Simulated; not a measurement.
# Hf2Co4Sn2, PBE: a self-consistent calculation at fixed positions

Program: an electronic-structure code (development build), plane waves with its own PAW datasets. The cell is disordered. It was generated, and needn't be a real material.

## Input

Lengths are in Å, energies in eV and positions fractional. Keys for the starting density, mixing and convergence are left out.

```yaml
crystal:
  lattice:
    - [5.243811, 0.117498, 0.276497]
    - [-0.280739, 4.913023, 0.368098]
    - [0.623233, 0.044656, 5.361378]
  atoms:
    - { symbol: Hf, position: [0.718923, 0.440732, 0.824213] }
    - { symbol: Hf, position: [0.142803, 0.074927, 0.908456] }
    - { symbol: Co, position: [0.095784, 0.846814, 0.477194] }
    - { symbol: Co, position: [0.464004, 0.11696, 0.251796] }
    - { symbol: Co, position: [0.711159, 0.723885, 0.316634] }
    - { symbol: Co, position: [0.341989, 0.456304, 0.541132] }
    - { symbol: Sn, position: [0.259769, 0.57423, 0.10869] }
    - { symbol: Sn, position: [0.888556, 0.265484, 0.350955] }
kpoints:
  mp_grid: { grid: [4, 4, 4], shift: [0.0, 0.5, 0.5] }
magnetization:
  spin_polarized: false
scf:
  occupations: { method: fermi_dirac }
  lower_state_search: "off"
hamiltonian:
  pseudopotentials: { kind: paw }
  xc: pbe
basis:
  ecutwfc: 420
```

## Result

- Free energy: -63991.6754 eV per cell, -7998.9594 eV per atom (its zero depends on the PAW datasets)
- Energy extrapolated to zero smearing: -63991.4718 eV per cell
- Valence electrons: 148
- k-points at the start of the run: 32
- Spin: not polarised

Electrons near each atom are the smooth valence density's integral over a sphere (radii in Å: Hf 1.40, Co 1.39, Sn 1.40). The spheres may overlap, only waves up to 11 Å⁻¹ are summed, and the values aren't ionic charges.

| Atom | Electrons |
|---|---|
| Hf 1 | 23.96 |
| Hf 2 | 24.10 |
| Co 3 | 16.87 |
| Co 4 | 16.84 |
| Co 5 | 16.72 |
| Co 6 | 16.85 |
| Sn 7 | 12.76 |
| Sn 8 | 12.76 |

Long-wave Fourier components of the smooth valence density, as the integral over the cell of the density times exp(-iG·r), in electrons:

| h k l | d, Å | Re | Im |
|---|---|---|---|
| 0 0 1 | 5.303 | -5.40 | -11.8 |
| 1 0 0 | 5.173 | 3.23 | -9.61 |
| 0 1 0 | 4.916 | -9.01 | -11.0 |
| 1 0 1 | 4.066 | 2.36 | 8.80 |
| 0 1 1 | 3.763 | 18.3 | -28.3 |
| 1 -1 0 | 3.644 | 20.1 | -26.7 |
| 1 1 0 | 3.488 | 16.3 | -15.3 |
| 0 1 -1 | 3.466 | -5.57 | -1.40 |
| 1 0 -1 | 3.423 | 0.03 | -11.9 |
| 1 1 1 | 3.178 | 18.2 | -0.75 |
| 1 -1 1 | 3.091 | 14.0 | 3.82 |
| 1 -1 -1 | 2.924 | -16.2 | -17.4 |
| 1 1 -1 | 2.707 | -21.9 | -47.4 |
| 0 0 2 | 2.652 | -1.65 | 33.4 |

This state isn't known to be the ground state. Spin polarisation was switched off, and a magnetic state may lie much lower.
